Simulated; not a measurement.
# Tl2F12Na2MoRb2Cr, PBE +U: a self-consistent calculation at fixed positions

Program: an electronic-structure code (development build), plane waves with its own PAW datasets. The cell is a stack of two films. It was generated, and needn't be a real material.

## Input

Lengths are in Å, energies in eV and positions fractional. Keys for the starting density, mixing and convergence are left out.

```yaml
crystal:
  lattice:
    - [6.103848, 0.005612, 0.006981]
    - [3.047064, -5.315291, 0.005811]
    - [0.012514, -0.004804, 10.964536]
  atoms:
    - { symbol: Tl, position: [0.852083, 0.588619, 0.296982] }
    - { symbol: Tl, position: [0.544442, 0.259766, 0.061947] }
    - { symbol: F, position: [0.014563, 0.282439, 0.058895] }
    - { symbol: F, position: [0.543882, 0.752379, 0.054002] }
    - { symbol: F, position: [0.349057, 0.569608, 0.310726] }
    - { symbol: F, position: [0.846306, 0.0818, 0.311879] }
    - { symbol: F, position: [0.01734, 0.761919, 0.059514] }
    - { symbol: F, position: [0.354331, 0.1203, 0.306853] }
    - { symbol: Na, position: [0.187476, 0.942433, 0.183147] }
    - { symbol: Mo, position: [0.528997, 0.255255, 0.414242], spin: 2.0 }
    - { symbol: Rb, position: [0.906752, 0.470767, 0.799267] }
    - { symbol: Rb, position: [0.252381, 0.791834, 0.581218] }
    - { symbol: Na, position: [0.223475, 0.803937, 0.899095] }
    - { symbol: Cr, position: [0.563468, 0.124247, 0.686152], spin: -3.0 }
    - { symbol: F, position: [0.421497, 0.433889, 0.790055] }
    - { symbol: F, position: [0.729599, 0.283094, 0.58438] }
    - { symbol: F, position: [0.738835, 0.808389, 0.588751] }
    - { symbol: F, position: [0.429911, 0.968149, 0.789368] }
    - { symbol: F, position: [0.870281, 0.975998, 0.788478] }
    - { symbol: F, position: [0.28129, 0.288595, 0.585978] }
kpoints:
  mp_grid: { grid: [4, 4, 2], shift: [0.0, 0.0, 0.5] }
magnetization:
  spin_polarized: true
scf:
  occupations: { method: methfessel_paxton, width: 0.1322 }
hamiltonian:
  pseudopotentials: { kind: paw }
  xc: pbe
  hubbard:
    sites: [{ species: Cr, l: d, u_eff: 1.47 }]
    projectors: all-electron-ortho-atomic
basis:
  ecutwfc: 420
```

## Result

- Free energy: -50441.1305 eV per cell, -2522.0565 eV per atom (its zero depends on the PAW datasets)
- Energy extrapolated to zero smearing: -50441.1360 eV per cell
- Valence electrons: 174
- k-points at the start of the run: 16
- Spin: collinear
- Total spin moment of the cell: about -0.1 μB

Electrons near each atom are the smooth valence density's integral over a sphere (radii in Å: Tl 1.40, F 0.96, Na 1.40, Mo 1.40, Rb 1.40, Cr 1.40). The spheres may overlap, only waves up to 11 Å⁻¹ are summed, and the values aren't ionic charges. The spin moments are the program's own, from other spheres that don't overlap.

| Atom | Electrons | Spin moment, μB |
|---|---|---|
| Tl 1 | 11.06 | 0.00 |
| Tl 2 | 11.07 | 0.00 |
| F 3 | 6.62 | -0.03 |
| F 4 | 6.62 | -0.04 |
| F 5 | 6.67 | 0.06 |
| F 6 | 6.68 | 0.07 |
| F 7 | 6.64 | -0.01 |
| F 8 | 6.68 | 0.07 |
| Na 9 | 8.42 | 0.00 |
| Mo 10 | 12.45 | 1.59 |
| Rb 11 | 7.45 | 0.00 |
| Rb 12 | 7.46 | 0.01 |
| Na 13 | 8.37 | 0.00 |
| Cr 14 | 13.96 | -2.32 |
| F 15 | 6.69 | 0.00 |
| F 16 | 6.68 | 0.02 |
| F 17 | 6.67 | -0.01 |
| F 18 | 6.71 | -0.02 |
| F 19 | 6.70 | -0.01 |
| F 20 | 6.73 | -0.01 |

Eigenvalues of the Hubbard occupation matrices (spin up; spin down):

- Cr 14 3d: 0.09 0.10 0.10 0.20 0.21; 0.27 0.27 0.97 0.98 0.98

Long-wave Fourier components of the smooth valence density, as its integral over the cell times exp(-iG·r), in electrons:

| h k l | d, Å | Re | Im |
|---|---|---|---|
| 0 0 1 | 10.964 | -3.32 | 2.58 |
| 0 0 2 | 5.482 | -16.5 | -8.52 |
| 0 1 0 | 5.318 | 13.9 | -13.7 |
| 1 0 0 | 5.298 | -22.5 | 0.49 |
| 1 1 0 | 5.290 | 5.77 | 23.5 |
| 0 1 1 | 4.787 | 1.34 | 24.6 |
| 0 1 -1 | 4.783 | -0.21 | 8.45 |
| 1 0 1 | 4.773 | 10.6 | -19.7 |
| 1 1 1 | 4.769 | -1.81 | -19.9 |
| 1 0 -1 | 4.768 | 18.4 | 1.05 |
| 1 1 -1 | 4.760 | 17.4 | -12.3 |
| 0 1 2 | 3.819 | -11.5 | -9.42 |
| 0 1 -2 | 3.816 | -4.90 | 9.91 |
| 1 0 2 | 3.813 | 3.29 | -0.09 |

This state isn't known to be the ground state.
